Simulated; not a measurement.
# NBeCa3, PBE: a self-consistent calculation at fixed positions

Program: an electronic-structure code (development build), plane waves with its own PAW datasets. The cell is a known structure type with other elements put in, then strained and with its atoms displaced. It was generated, and needn't be a real material.

## Input

Lengths are in Å, energies in eV and positions fractional. Keys for the starting density, mixing and convergence are left out.

```yaml
crystal:
  lattice:
    - [4.600279, -0.070892, -0.038308]
    - [-0.070892, 4.561381, -0.01641]
    - [-0.038308, -0.01641, 4.565758]
  atoms:
    - { symbol: "N", position: [0.462327, 0.526021, 0.436513] }
    - { symbol: Be, position: [0.989595, 0.998681, 0.970791] }
    - { symbol: Ca, position: [0.030508, 0.556008, 0.495403] }
    - { symbol: Ca, position: [0.483385, 0.970247, 0.45626] }
    - { symbol: Ca, position: [0.514304, 0.517065, 0.956569] }
kpoints:
  mp_grid: { grid: [4, 4, 4], shift: [0.0, 0.0, 0.0] }
magnetization:
  spin_polarized: false
scf:
  occupations: { method: fermi_dirac }
  lower_state_search: "off"
hamiltonian:
  pseudopotentials: { kind: paw }
  xc: pbe
basis:
  ecutwfc: 420
```

## Result

- Free energy: -5926.7365 eV per cell, -1185.3473 eV per atom (its zero depends on the PAW datasets)
- Energy extrapolated to zero smearing: -5926.6647 eV per cell
- Valence electrons: 37
- k-points at the start of the run: 36
- Spin: not polarised

Electrons near each atom are the smooth valence density's integral over a sphere (radii in Å: N 1.02, Be 1.31, Ca 1.40). The spheres may overlap, only waves up to 11 Å⁻¹ are summed, and the values aren't ionic charges.

| Atom | Electrons |
|---|---|
| N 1 | 4.98 |
| Be 2 | 1.46 |
| Ca 3 | 8.89 |
| Ca 4 | 8.88 |
| Ca 5 | 8.73 |

Long-wave Fourier components of the smooth valence density, as its integral over the cell times exp(-iG·r), in electrons:

| h k l | d, Å | Re | Im |
|---|---|---|---|
| 1 0 0 | 4.598 | -10.7 | -2.53 |
| 0 0 1 | 4.565 | -10.4 | -1.78 |
| 0 1 0 | 4.560 | -10.3 | 5.53 |
| 1 -1 0 | 3.289 | -1.75 | 1.20 |
| 1 0 -1 | 3.267 | -1.11 | 1.73 |
| 0 1 -1 | 3.238 | -2.08 | -1.64 |
| 0 1 1 | 3.214 | -1.19 | -4.46 |
| 1 0 1 | 3.213 | -2.50 | 4.54 |
| 1 1 0 | 3.189 | -0.53 | 0.56 |
| 1 -1 -1 | 2.677 | 11.8 | -2.49 |
| 1 -1 1 | 2.660 | 12.9 | 1.13 |
| 1 1 -1 | 2.635 | 11.0 | -3.92 |
| 1 1 1 | 2.594 | 11.0 | -0.70 |
| 2 0 0 | 2.299 | 15.1 | -0.16 |

This state isn't known to be the ground state.
